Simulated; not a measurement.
# B2Sc, BLYP: a self-consistent calculation at fixed positions

Program: an electronic-structure code (development build), plane waves with its own PAW datasets. The cell is a known structure type with other elements put in, at an estimated volume. It was generated, and needn't be a real material.

## Input

Lengths are in Å, energies in eV and positions fractional. Keys for the starting density, mixing and convergence are left out.

```yaml
crystal:
  lattice:
    - [1.543834, 2.673998, 0.0]
    - [-1.543834, 2.673998, 0.0]
    - [0.0, 0.0, 3.877877]
  atoms:
    - { symbol: B, position: [0.3333, 0.3334, 0.5] }
    - { symbol: B, position: [0.6666, 0.6667, 0.5] }
    - { symbol: Sc, position: [0.0, 0.0, 0.0] }
kpoints:
  mp_grid: { grid: [7, 7, 5], shift: [0.0, 0.0, 0.5] }
magnetization:
  spin_polarized: false
scf:
  occupations: { method: gaussian, width: 0.1305 }
  lower_state_search: "off"
hamiltonian:
  pseudopotentials: { kind: paw }
  xc: blyp
basis:
  ecutwfc: 420
```

## Result

- Free energy: -2456.5574 eV per cell, -818.8525 eV per atom (its zero depends on the PAW datasets)
- Energy extrapolated to zero smearing: -2456.5523 eV per cell
- Valence electrons: 17
- k-points at the start of the run: 48
- Spin: not polarised

Electrons near each atom are the smooth valence density's integral over a sphere (radii in Å: B 1.15, Sc 1.40). The spheres may overlap, only waves up to 11 Å⁻¹ are summed, and the values aren't ionic charges.

| Atom | Electrons |
|---|---|
| B 1 | 3.19 |
| B 2 | 3.19 |
| Sc 3 | 9.75 |

Long-wave Fourier components of the smooth valence density, as its integral over the cell times exp(-iG·r), in electrons:

| h k l | d, Å | Re | Im |
|---|---|---|---|
| 0 0 1 | 3.878 | 3.73 | 0.00 |
| 0 1 0 | 2.674 | 4.50 | 0.00 |
| 1 0 0 | 2.674 | 4.50 | 0.00 |
| 1 1 0 | 2.674 | 4.50 | 0.00 |
| 0 1 1 | 2.201 | 5.40 | 0.00 |
| 0 1 -1 | 2.201 | 5.40 | 0.00 |
| 1 0 1 | 2.201 | 5.40 | 0.00 |
| 1 0 -1 | 2.201 | 5.40 | 0.00 |
| 1 1 1 | 2.201 | 5.40 | 0.00 |
| 1 1 -1 | 2.201 | 5.40 | 0.00 |
| 0 0 2 | 1.939 | 4.80 | 0.00 |
| 0 1 2 | 1.570 | 2.57 | 0.00 |
| 0 1 -2 | 1.570 | 2.57 | 0.00 |
| 1 0 2 | 1.570 | 2.57 | 0.00 |

This state isn't known to be the ground state.
